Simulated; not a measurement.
# Tm2SO2, PBE: a self-consistent calculation at fixed positions

Program: an electronic-structure code (development build), plane waves with its own PAW datasets. The cell matches entry 8104155 of the Crystallography Open Database, at 0.978 times its volume per atom.

## Input

Lengths are in Å, energies in eV and positions fractional. Keys for the starting density, mixing and convergence are left out.

```yaml
crystal:
  lattice:
    - [1.857777, 3.217762, 0.0]
    - [-1.857777, 3.217762, 0.0]
    - [0.0, 0.0, 6.475171]
  atoms:
    - { symbol: Tm, position: [0.3333, 0.3334, 0.2818] }
    - { symbol: Tm, position: [0.6667, 0.6666, 0.7182] }
    - { symbol: S, position: [0.0, 0.0, 0.0] }
    - { symbol: O, position: [0.3333, 0.3334, 0.629] }
    - { symbol: O, position: [0.6667, 0.6666, 0.371] }
kpoints:
  mp_grid: { grid: [6, 6, 3], shift: [0.0, 0.0, 0.5] }
magnetization:
  spin_polarized: false
scf:
  occupations: { method: fermi_dirac }
  lower_state_search: "off"
hamiltonian:
  pseudopotentials: { kind: paw }
  xc: pbe
basis:
  ecutwfc: 420
```

## Result

- Free energy: -27868.0497 eV per cell, -5573.6099 eV per atom (its zero depends on the PAW datasets)
- Energy extrapolated to zero smearing: -27867.6660 eV per cell
- Valence electrons: 64
- k-points at the start of the run: 34
- Spin: not polarised

Electrons near each atom are the smooth valence density's integral over a sphere (radii in Å: Tm 1.40, S 1.32, O 0.95). The spheres may overlap, only waves up to 11 Å⁻¹ are summed, and the values aren't ionic charges.

| Atom | Electrons |
|---|---|
| Tm 1 | 21.04 |
| Tm 2 | 21.04 |
| S 3 | 5.39 |
| O 4 | 5.73 |
| O 5 | 5.73 |

Long-wave Fourier components of the smooth valence density, as its integral over the cell times exp(-iG·r), in electrons:

| h k l | d, Å | Re | Im |
|---|---|---|---|
| 0 0 1 | 6.475 | -11.0 | 0.00 |
| 0 0 2 | 3.238 | -27.7 | 0.00 |
| 0 1 0 | 3.218 | -18.2 | 0.00 |
| 1 0 0 | 3.218 | -18.1 | 0.00 |
| 1 1 0 | 3.218 | -18.1 | 0.00 |
| 0 1 1 | 2.882 | -11.9 | 0.00 |
| 0 1 -1 | 2.882 | 29.1 | 0.00 |
| 1 0 1 | 2.882 | -11.9 | 0.00 |
| 1 0 -1 | 2.882 | 29.1 | 0.00 |
| 1 1 1 | 2.882 | 29.1 | 0.00 |
| 1 1 -1 | 2.882 | -11.9 | 0.00 |
| 0 1 2 | 2.282 | 16.1 | 0.00 |
| 0 1 -2 | 2.282 | 11.0 | 0.00 |
| 1 0 2 | 2.282 | 16.1 | 0.00 |

This state isn't known to be the ground state.
